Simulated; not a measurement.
# CrTaO3, HSE06: a self-consistent calculation at fixed positions

Program: an electronic-structure code (development build), plane waves with its own PAW datasets. The cell is a known structure type with other elements put in, at an estimated volume. It was generated, and needn't be a real material.

## Input

Lengths are in Å, energies in eV and positions fractional. Keys for the starting density, mixing and convergence are left out.

```yaml
crystal:
  lattice:
    - [3.567527, 0.0, 0.0]
    - [0.0, 3.567527, 0.0]
    - [0.0, 0.0, 3.567527]
  atoms:
    - { symbol: Cr, position: [0.0, 0.0, 0.0], spin: 3.0 }
    - { symbol: Ta, position: [0.5, 0.5, 0.5] }
    - { symbol: O, position: [0.0, 0.5, 0.5] }
    - { symbol: O, position: [0.5, 0.0, 0.5] }
    - { symbol: O, position: [0.5, 0.5, 0.0] }
kpoints:
  mp_grid: { grid: [3, 3, 3], shift: [0, 0, 0] }
magnetization:
  spin_polarized: true
scf:
  occupations: { method: cold, width: 0.048 }
hamiltonian:
  pseudopotentials: { kind: paw }
  xc: hse06
basis:
  ecutwfc: 420
```

## Result

The hybrid ran on the mesh above. Its free energy and density were then corrected to a 5×5×5 mesh, by adding the change that a PBE run showed between the two meshes.

- Free energy: -15009.0071 eV per cell, -3001.8014 eV per atom (its zero depends on the PAW datasets)
- Valence electrons: 45
- k-points at the start of the run: 4
- Spin: collinear
- Total spin moment of the cell: about 5.3 μB

Electrons near each atom are the smooth valence density's integral over a sphere (radii in Å: Cr 1.40, Ta 1.40, O 0.95). The spheres may overlap, only waves up to 11 Å⁻¹ are summed, and the values aren't ionic charges. The spin moments are the program's own, from other spheres that don't overlap.

| Atom | Electrons | Spin moment, μB |
|---|---|---|
| Cr 1 | 13.18 | 4.18 |
| Ta 2 | 14.43 | 0.03 |
| O 3 | 6.16 | 0.04 |
| O 4 | 6.16 | 0.04 |
| O 5 | 6.16 | 0.04 |

Long-wave Fourier components of the smooth valence density, as its integral over the cell times exp(-iG·r), in electrons:

| h k l | d, Å | Re | Im |
|---|---|---|---|
| 0 0 1 | 3.567 | -2.12 | 0.00 |
| 0 1 0 | 3.567 | -2.12 | 0.00 |
| 1 0 0 | 3.567 | -2.12 | 0.00 |
| 0 1 1 | 2.523 | 9.74 | 0.00 |
| 0 1 -1 | 2.523 | 9.74 | 0.00 |
| 1 0 1 | 2.523 | 9.74 | 0.00 |
| 1 0 -1 | 2.523 | 9.74 | 0.00 |
| 1 1 0 | 2.523 | 9.74 | 0.00 |
| 1 -1 0 | 2.523 | 9.74 | 0.00 |
| 1 1 1 | 2.060 | 13.2 | 0.00 |
| 1 1 -1 | 2.060 | 13.2 | 0.00 |
| 1 -1 1 | 2.060 | 13.2 | 0.00 |
| 1 -1 -1 | 2.060 | 13.2 | 0.00 |
| 0 0 2 | 1.784 | 16.8 | 0.00 |

This state isn't known to be the ground state. A hybrid can settle in a wrong state on a partly filled d or f shell, so these values are doubtful.
